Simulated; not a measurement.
# IrCd2Na3O6, r2SCAN: a self-consistent calculation at fixed positions

Program: an electronic-structure code (development build), plane waves with its own PAW datasets. The cell is strained, with displaced atoms. It was generated, and needn't be a real material.

## Input

Lengths are in Å, energies in eV and positions fractional. Keys for the starting density, mixing and convergence are left out.

```yaml
crystal:
  lattice:
    - [2.79865, 4.820635, -0.084445]
    - [2.884966, -4.8706, 0.012818]
    - [2.015794, 0.03604, -5.239133]
  atoms:
    - { symbol: Ir, position: [0.99723, 0.002218, 0.017697] }
    - { symbol: Cd, position: [0.661319, 0.324435, 0.992658] }
    - { symbol: Cd, position: [0.311934, 0.672067, 0.002888] }
    - { symbol: Na, position: [0.494333, 0.503302, 0.514318] }
    - { symbol: Na, position: [0.800815, 0.166011, 0.494035] }
    - { symbol: Na, position: [0.149329, 0.819303, 0.513566] }
    - { symbol: O, position: [0.62879, 0.929491, 0.227905] }
    - { symbol: O, position: [0.044636, 0.361856, 0.800098] }
    - { symbol: O, position: [0.373814, 0.092661, 0.772561] }
    - { symbol: O, position: [0.943707, 0.648306, 0.213374] }
    - { symbol: O, position: [0.757979, 0.758185, 0.801114] }
    - { symbol: O, position: [0.216375, 0.232451, 0.216802] }
kpoints:
  mp_grid: { grid: [4, 4, 4], shift: [0.0, 0.0, 0.5] }
magnetization:
  spin_polarized: false
scf:
  occupations: { method: fermi_dirac }
  lower_state_search: "off"
hamiltonian:
  pseudopotentials: { kind: paw }
  xc: r2scan
basis:
  ecutwfc: 500
```

## Result

- Free energy: -36362.4898 eV per cell, -3030.2075 eV per atom (its zero depends on the PAW datasets)
- Energy extrapolated to zero smearing: -36362.3685 eV per cell
- Valence electrons: 120
- k-points at the start of the run: 32
- Spin: not polarised

Electrons near each atom are the smooth valence density's integral over a sphere (radii in Å: Ir 1.40, Cd 1.40, Na 1.40, O 0.95). The spheres may overlap, only waves up to 11 Å⁻¹ are summed, and the values aren't ionic charges.

| Atom | Electrons |
|---|---|
| Ir 1 | 16.39 |
| Cd 2 | 18.92 |
| Cd 3 | 18.88 |
| Na 4 | 8.51 |
| Na 5 | 8.48 |
| Na 6 | 8.48 |
| O 7 | 5.71 |
| O 8 | 5.71 |
| O 9 | 5.70 |
| O 10 | 5.74 |
| O 11 | 5.64 |
| O 12 | 5.67 |

Long-wave Fourier components of the smooth valence density, as its integral over the cell times exp(-iG·r), in electrons:

| h k l | d, Å | Re | Im |
|---|---|---|---|
| 0 0 1 | 5.213 | 31.8 | -0.19 |
| 1 -1 0 | 4.844 | -2.80 | -1.42 |
| 0 1 0 | 4.682 | 0.88 | -0.27 |
| 1 0 0 | 4.589 | 1.46 | 0.36 |
| 0 1 1 | 4.216 | 0.88 | -3.54 |
| 1 0 1 | 4.207 | 1.07 | -4.20 |
| 1 -1 1 | 3.585 | -1.22 | -1.03 |
| 1 -1 -1 | 3.513 | -6.35 | 0.95 |
| 0 1 -1 | 3.035 | -5.17 | 1.99 |
| 1 0 -1 | 2.987 | -0.89 | 1.28 |
| 1 1 1 | 2.812 | 15.4 | -0.46 |
| 1 -2 0 | 2.784 | 13.1 | 0.48 |
| 2 -1 0 | 2.726 | 11.7 | 0.34 |
| 1 0 2 | 2.681 | -9.44 | -1.46 |

This state isn't known to be the ground state.
